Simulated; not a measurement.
# P2Sr2Cd2, PBE: a self-consistent calculation at fixed positions

Program: an electronic-structure code (development build), plane waves with its own PAW datasets. The cell is a known structure type with other elements put in, at an estimated volume. It was generated, and needn't be a real material.

## Input

Lengths are in Å, energies in eV and positions fractional. Keys for the starting density, mixing and convergence are left out.

```yaml
crystal:
  lattice:
    - [4.573896, 0.0, 0.0]
    - [-2.286948, 3.961114, 0.0]
    - [0.0, 0.0, 8.537801]
  atoms:
    - { symbol: P, position: [0.3333, 0.6667, 0.25] }
    - { symbol: P, position: [0.6666, 0.3333, 0.75] }
    - { symbol: Sr, position: [0.0, 0.0, 0.0] }
    - { symbol: Sr, position: [0.0, 0.0, 0.5] }
    - { symbol: Cd, position: [0.3333, 0.6667, 0.75] }
    - { symbol: Cd, position: [0.6666, 0.3333, 0.25] }
kpoints:
  mp_grid: { grid: [5, 5, 2], shift: [0.0, 0.0, 0.0] }
magnetization:
  spin_polarized: false
scf:
  occupations: { method: fermi_dirac }
  lower_state_search: "off"
hamiltonian:
  pseudopotentials: { kind: paw }
  xc: pbe
basis:
  ecutwfc: 420
```

## Result

- Free energy: -25111.8427 eV per cell, -4185.3071 eV per atom (its zero depends on the PAW datasets)
- Energy extrapolated to zero smearing: -25111.7684 eV per cell
- Valence electrons: 70
- k-points at the start of the run: 18
- Spin: not polarised

Electrons near each atom are the smooth valence density's integral over a sphere (radii in Å: P 1.39, Sr 1.40, Cd 1.40). The spheres may overlap, only waves up to 11 Å⁻¹ are summed, and the values aren't ionic charges.

| Atom | Electrons |
|---|---|
| P 1 | 4.38 |
| P 2 | 4.38 |
| Sr 3 | 8.03 |
| Sr 4 | 8.03 |
| Cd 5 | 18.85 |
| Cd 6 | 18.85 |

Long-wave Fourier components of the smooth valence density, as its integral over the cell times exp(-iG·r), in electrons:

| h k l | d, Å | Re | Im |
|---|---|---|---|
| 0 0 2 | 4.269 | -25.6 | 0.00 |
| 0 1 0 | 3.961 | -6.44 | 0.00 |
| 1 0 0 | 3.961 | -6.44 | -0.01 |
| 1 -1 0 | 3.961 | -6.44 | -0.01 |
| 0 1 1 | 3.593 | -21.5 | 0.00 |
| 0 1 -1 | 3.593 | 21.5 | 0.00 |
| 1 0 1 | 3.593 | 21.5 | 0.01 |
| 1 0 -1 | 3.593 | -21.5 | -0.01 |
| 1 -1 1 | 3.593 | -21.5 | -0.01 |
| 1 -1 -1 | 3.593 | 21.5 | 0.01 |
| 0 1 2 | 2.904 | 23.6 | 0.00 |
| 0 1 -2 | 2.904 | 23.6 | 0.00 |
| 1 0 2 | 2.904 | 23.6 | 0.00 |
| 1 0 -2 | 2.904 | 23.6 | 0.00 |

This state isn't known to be the ground state.
